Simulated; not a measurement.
# Zn4C4N8, a composed functional: a self-consistent calculation at fixed positions

Program: an electronic-structure code (development build), plane waves with its own PAW datasets. The cell is strained, with displaced atoms. It was generated, and needn't be a real material.

## Input

Lengths are in Å, energies in eV and positions fractional. Keys for the starting density, mixing and convergence are left out.

```yaml
crystal:
  lattice:
    - [0.158664, -0.053147, 5.298037]
    - [4.840506, -4.520378, 2.820652]
    - [4.655095, 4.493631, -2.563517]
  atoms:
    - { symbol: Zn, position: [0.355762, 0.709944, 0.189658] }
    - { symbol: Zn, position: [0.928599, 0.220945, 0.301405] }
    - { symbol: Zn, position: [0.882549, 0.296002, 0.796071] }
    - { symbol: Zn, position: [0.821484, 0.80692, 0.690969] }
    - { symbol: C, position: [0.433177, 0.678147, 0.803519] }
    - { symbol: C, position: [0.861973, 0.816573, 0.307536] }
    - { symbol: C, position: [0.311584, 0.321028, 0.183672] }
    - { symbol: C, position: [0.374101, 0.18221, 0.678434] }
    - { symbol: "N", position: [0.237936, 0.746917, 0.875021] }
    - { symbol: "N", position: [0.005254, 0.882975, 0.248335] }
    - { symbol: "N", position: [0.087939, 0.278149, 0.128895] }
    - { symbol: "N", position: [0.657687, 0.12209, 0.741994] }
    - { symbol: "N", position: [0.483609, 0.38652, 0.222077] }
    - { symbol: "N", position: [0.71856, 0.76327, 0.39222] }
    - { symbol: "N", position: [0.644266, 0.622864, 0.770974] }
    - { symbol: "N", position: [0.110287, 0.246038, 0.616617] }
kpoints:
  mp_grid: { grid: [4, 3, 3], shift: [0.0, 0.0, 0.0] }
magnetization:
  spin_polarized: false
scf:
  occupations: { method: fermi_dirac }
  lower_state_search: "off"
hamiltonian:
  pseudopotentials: { kind: paw }
  xc:
    exchange: { pbe: { weight: 1.0, kappa: 1.047, mu: 0.1663 } }
    correlation: pbe
basis:
  ecutwfc: 420
```

## Result

- Free energy: -17228.1756 eV per cell, -1076.7610 eV per atom (its zero depends on the PAW datasets)
- Energy extrapolated to zero smearing: -17228.1756 eV per cell
- Valence electrons: 104
- k-points at the start of the run: 19
- Spin: not polarised

Electrons near each atom are the smooth valence density's integral over a sphere (radii in Å: Zn 1.40, C 1.06, N 1.02). The spheres may overlap, only waves up to 11 Å⁻¹ are summed, and the values aren't ionic charges.

| Atom | Electrons |
|---|---|
| Zn 1 | 11.56 |
| Zn 2 | 11.63 |
| Zn 3 | 11.55 |
| Zn 4 | 11.58 |
| C 5 | 5.77 |
| C 6 | 4.97 |
| C 7 | 5.47 |
| C 8 | 5.16 |
| N 9 | 5.42 |
| N 10 | 5.31 |
| N 11 | 5.33 |
| N 12 | 5.22 |
| N 13 | 5.55 |
| N 14 | 5.21 |
| N 15 | 5.58 |
| N 16 | 5.44 |

Long-wave Fourier components of the smooth valence density, as the integral over the cell of the density times exp(-iG·r), in electrons:

| h k l | d, Å | Re | Im |
|---|---|---|---|
| 0 1 0 | 6.529 | -0.65 | -0.18 |
| 0 0 1 | 6.497 | 0.27 | 0.29 |
| 0 1 1 | 4.742 | -7.92 | 2.08 |
| 1 1 0 | 4.737 | 9.82 | -10.8 |
| 1 1 -1 | 4.595 | 12.6 | 9.02 |
| 1 0 0 | 4.518 | 12.0 | 9.71 |
| 1 0 -1 | 4.513 | 11.4 | -11.0 |
| 0 1 -1 | 4.480 | -7.00 | -0.78 |
| 1 2 0 | 3.389 | -20.6 | 12.6 |
| 1 1 1 | 3.349 | 12.4 | -16.0 |
| 1 2 -1 | 3.287 | 11.2 | 17.6 |
| 0 2 0 | 3.264 | -48.9 | 4.60 |
| 0 0 2 | 3.248 | -46.8 | -3.21 |
| 1 0 1 | 3.223 | -19.9 | -11.6 |

This state isn't known to be the ground state.
